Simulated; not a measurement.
# GaBr2Ru, PBE: a self-consistent calculation at fixed positions

Program: an electronic-structure code (development build), plane waves with its own PAW datasets. The cell is a known structure type with other elements put in, then strained and with its atoms displaced. It was generated, and needn't be a real material.

## Input

Lengths are in Å, energies in eV and positions fractional. Keys for the starting density, mixing and convergence are left out.

```yaml
crystal:
  lattice:
    - [0.006811, 3.574195, 3.563463]
    - [3.589909, -0.013433, 3.583707]
    - [3.554519, 3.559047, 0.021958]
  atoms:
    - { symbol: Ga, position: [0.976668, 0.020876, 0.032128] }
    - { symbol: Br, position: [0.316989, 0.259585, 0.194414] }
    - { symbol: Br, position: [0.719163, 0.770924, 0.729387] }
    - { symbol: Ru, position: [0.507425, 0.52213, 0.491597] }
kpoints:
  mp_grid: { grid: [5, 4, 5], shift: [0.5, 0.0, 0.0] }
magnetization:
  spin_polarized: false
scf:
  occupations: { method: gaussian, width: 0.0219 }
  lower_state_search: "off"
hamiltonian:
  pseudopotentials: { kind: paw }
  xc: pbe
basis:
  ecutwfc: 420
```

## Result

- Free energy: -15225.2970 eV per cell, -3806.3243 eV per atom (its zero depends on the PAW datasets)
- Energy extrapolated to zero smearing: -15225.2963 eV per cell
- Valence electrons: 43
- k-points at the start of the run: 51
- Spin: not polarised

Electrons near each atom are the smooth valence density's integral over a sphere (radii in Å: Ga 1.40, Br 1.40, Ru 1.40). The spheres may overlap, only waves up to 11 Å⁻¹ are summed, and the values aren't ionic charges.

| Atom | Electrons |
|---|---|
| Ga 1 | 11.65 |
| Br 2 | 6.02 |
| Br 3 | 6.00 |
| Ru 4 | 14.54 |

Long-wave Fourier components of the smooth valence density, as its integral over the cell times exp(-iG·r), in electrons:

| h k l | d, Å | Re | Im |
|---|---|---|---|
| 0 1 0 | 4.147 | -1.30 | 0.29 |
| 1 1 1 | 4.126 | -0.30 | -0.28 |
| 1 0 0 | 4.115 | -4.27 | 2.35 |
| 0 0 1 | 4.092 | -0.89 | -2.46 |
| 1 0 1 | 3.573 | 13.7 | -1.40 |
| 0 1 1 | 3.568 | 13.0 | -5.21 |
| 1 1 0 | 3.562 | 13.7 | -0.42 |
| 1 2 1 | 2.536 | 19.5 | -5.01 |
| 1 -1 0 | 2.535 | 19.5 | 2.91 |
| 2 1 1 | 2.523 | 19.5 | -2.07 |
| 0 1 -1 | 2.522 | 19.7 | -2.22 |
| 1 1 2 | 2.515 | 19.3 | -2.74 |
| 1 0 -1 | 2.506 | 18.8 | 0.78 |
| 0 2 1 | 2.163 | -0.26 | -1.83 |

This state isn't known to be the ground state.
